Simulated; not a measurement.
# PbCoS3, a composed functional: a self-consistent calculation at fixed positions

Program: an electronic-structure code (development build), plane waves with its own PAW datasets. The cell is a known structure type with other elements put in, at an estimated volume. It was generated, and needn't be a real material.

## Input

Lengths are in Å, energies in eV and positions fractional. Keys for the starting density, mixing and convergence are left out.

```yaml
crystal:
  lattice:
    - [4.40922867, 0.0, 0.0]
    - [0.0, 4.40922867, 0.0]
    - [0.0, 0.0, 5.44109649]
  atoms:
    - { symbol: Pb, position: [0.0, 0.0, 0.0] }
    - { symbol: Co, position: [0.5, 0.5, 0.5674], spin: 3.0 }
    - { symbol: S, position: [0.5, 0.5, 0.2102] }
    - { symbol: S, position: [0.5, 0.0, 0.6915] }
    - { symbol: S, position: [0.0, 0.5, 0.6915] }
kpoints:
  mp_grid: { grid: [4, 4, 4], shift: [0, 0, 0] }
magnetization:
  spin_polarized: true
scf:
  occupations: { method: methfessel_paxton, width: 0.046 }
hamiltonian:
  pseudopotentials: { kind: paw }
  xc:
    exchange: pbe
    correlation: pbe
    exx: { coeff: 0.457, omega: 0.243 }
basis:
  ecutwfc: 420
```

## Result

- Free energy: -19745.3867 eV per cell, -3949.0773 eV per atom (its zero depends on the PAW datasets)
- Energy extrapolated to zero smearing: -19745.3866 eV per cell
- Valence electrons: 49
- k-points at the start of the run: 18
- Spin: collinear
- Total spin moment of the cell: about 3.2 μB

Electrons near each atom are the smooth valence density's integral over a sphere (radii in Å: Pb 1.40, Co 1.39, S 1.32). The spheres may overlap, only waves up to 11 Å⁻¹ are summed, and the values aren't ionic charges. The spin moments are the program's own, from other spheres that don't overlap.

| Atom | Electrons | Spin moment, μB |
|---|---|---|
| Pb 1 | 11.86 | 0.01 |
| Co 2 | 17.04 | 2.56 |
| S 3 | 5.53 | 0.30 |
| S 4 | 5.39 | -0.09 |
| S 5 | 5.39 | -0.09 |

Long-wave Fourier components of the smooth valence density, as its integral over the cell times exp(-iG·r), in electrons:

| h k l | d, Å | Re | Im |
|---|---|---|---|
| 0 0 1 | 5.441 | -4.94 | 10.4 |
| 0 1 0 | 4.409 | -8.46 | 0.00 |
| 1 0 0 | 4.409 | -8.46 | 0.00 |
| 0 1 1 | 3.426 | 19.7 | -2.23 |
| 0 1 -1 | 3.426 | 19.7 | 2.23 |
| 1 0 1 | 3.426 | 19.7 | -2.23 |
| 1 0 -1 | 3.426 | 19.7 | 2.23 |
| 1 1 0 | 3.118 | 17.5 | 0.00 |
| 1 -1 0 | 3.118 | 17.5 | 0.00 |
| 0 0 2 | 2.720 | 9.47 | -12.6 |
| 1 1 1 | 2.705 | -2.04 | -1.36 |
| 1 1 -1 | 2.705 | -2.04 | 1.36 |
| 1 -1 1 | 2.705 | -2.04 | -1.36 |
| 1 -1 -1 | 2.705 | -2.04 | 1.36 |

This state isn't known to be the ground state.
